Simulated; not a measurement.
# ZnCa2N2, PBEsol: a self-consistent calculation at fixed positions

Program: an electronic-structure code (development build), plane waves with its own PAW datasets. The cell is disordered. It was generated, and needn't be a real material.

## Input

Lengths are in Å, energies in eV and positions fractional. Keys for the starting density, mixing and convergence are left out.

```yaml
crystal:
  lattice:
    - [5.009986, 0.798388, 0.052496]
    - [-0.9144, 4.078943, 0.258922]
    - [0.095467, -0.000416, 4.387622]
  atoms:
    - { symbol: Zn, position: [0.822186, 0.565894, 0.805275] }
    - { symbol: Ca, position: [0.186193, 0.101631, 0.786094] }
    - { symbol: Ca, position: [0.182989, 0.601383, 0.286187] }
    - { symbol: "N", position: [0.428594, 0.626091, 0.772737] }
    - { symbol: "N", position: [0.757812, 0.169252, 0.251747] }
kpoints:
  mp_grid: { grid: [4, 4, 4], shift: [0.5, 0.0, 0.5] }
magnetization:
  spin_polarized: false
scf:
  occupations: { method: gaussian, width: 0.0682 }
  lower_state_search: "off"
hamiltonian:
  pseudopotentials: { kind: paw }
  xc: pbesol
basis:
  ecutwfc: 420
```

## Result

- Free energy: -7622.3201 eV per cell, -1524.4640 eV per atom (its zero depends on the PAW datasets)
- Energy extrapolated to zero smearing: -7622.3180 eV per cell
- Valence electrons: 42
- k-points at the start of the run: 32
- Spin: not polarised

Electrons near each atom are the smooth valence density's integral over a sphere (radii in Å: Zn 1.40, Ca 1.40, N 1.02). The spheres may overlap, only waves up to 11 Å⁻¹ are summed, and the values aren't ionic charges.

| Atom | Electrons |
|---|---|
| Zn 1 | 11.22 |
| Ca 2 | 8.63 |
| Ca 3 | 8.56 |
| N 4 | 4.62 |
| N 5 | 4.28 |

Long-wave Fourier components of the smooth valence density, as the integral over the cell of the density times exp(-iG·r), in electrons:

| h k l | d, Å | Re | Im |
|---|---|---|---|
| 1 0 0 | 5.061 | 6.85 | -2.35 |
| 0 0 1 | 4.379 | 3.95 | 9.41 |
| 0 1 0 | 4.173 | -9.96 | 3.34 |
| 1 0 1 | 3.371 | -1.12 | 2.41 |
| 1 -1 0 | 3.325 | -2.46 | -3.28 |
| 1 0 -1 | 3.255 | 2.83 | 2.30 |
| 1 1 0 | 3.123 | -0.18 | -5.09 |
| 0 1 1 | 3.114 | -2.98 | -2.44 |
| 0 1 -1 | 2.936 | 1.05 | 2.47 |
| 1 -1 -1 | 2.679 | -9.00 | -15.1 |
| 1 1 1 | 2.626 | 14.2 | -11.6 |
| 1 -1 1 | 2.618 | 12.9 | 8.07 |
| 2 0 0 | 2.530 | -11.9 | 1.50 |
| 1 1 -1 | 2.467 | -17.5 | 3.43 |

This state isn't known to be the ground state.
